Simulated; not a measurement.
# InIr, PBE: a self-consistent calculation at fixed positions

Program: an electronic-structure code (development build), plane waves with its own PAW datasets. The system is an isolated atom, molecule or cluster in a periodic box.

## Input

Lengths are in Å, energies in eV and positions fractional. Keys for the starting density, mixing and convergence are left out.

```yaml
crystal:
  lattice:
    - [12.272496, 0.0, 0.0]
    - [0.0, 7.558266, 0.0]
    - [0.0, 0.0, 11.263175]
  atoms:
    - { symbol: In, position: [0.278194, 0.489173, 0.808631] }
    - { symbol: Ir, position: [0.487982, 0.701751, 0.034756] }
kpoints:
  mp_grid: { grid: [1, 1, 1], shift: [0.0, 0.0, 0.0] }
magnetization:
  spin_polarized: false
scf:
  occupations: { method: fermi_dirac }
  lower_state_search: "off"
hamiltonian:
  pseudopotentials: { kind: paw }
  xc: pbe
basis:
  ecutwfc: 420
```

## Result

- Free energy: -17524.4841 eV per cell, -8762.2421 eV per atom (its zero depends on the PAW datasets)
- Energy extrapolated to zero smearing: -17524.2322 eV per cell
- Valence electrons: 30
- k-points at the start of the run: 1
- Spin: not polarised

Electrons near each atom are the smooth valence density's integral over a sphere (radii in Å: In 1.40, Ir 1.40). The spheres may overlap, only waves up to 11 Å⁻¹ are summed, and the values aren't ionic charges.

| Atom | Electrons |
|---|---|
| In 1 | 11.16 |
| Ir 2 | 15.34 |

Long-wave Fourier components of the smooth valence density, as its integral over the cell times exp(-iG·r), in electrons:

| h k l | d, Å | Re | Im |
|---|---|---|---|
| 1 0 0 | 12.273 | -18.8 | -13.2 |
| 0 0 1 | 11.263 | 20.6 | 7.65 |
| 1 0 1 | 8.298 | -6.00 | -3.82 |
| 1 0 -1 | 8.298 | -26.7 | -6.84 |
| 0 1 0 | 7.558 | -16.1 | 14.2 |
| 1 1 0 | 6.436 | 6.87 | -3.08 |
| 1 -1 0 | 6.436 | 6.06 | 25.4 |
| 0 1 1 | 6.276 | -4.59 | 4.52 |
| 0 1 -1 | 6.276 | -12.1 | 23.0 |
| 2 0 0 | 6.136 | 4.54 | 6.10 |
| 0 0 2 | 5.632 | 5.34 | 1.06 |
| 1 1 1 | 5.588 | -6.86 | -9.46 |
| 1 1 -1 | 5.588 | 18.4 | -9.21 |
| 1 -1 1 | 5.588 | -2.53 | 19.2 |

This state isn't known to be the ground state.
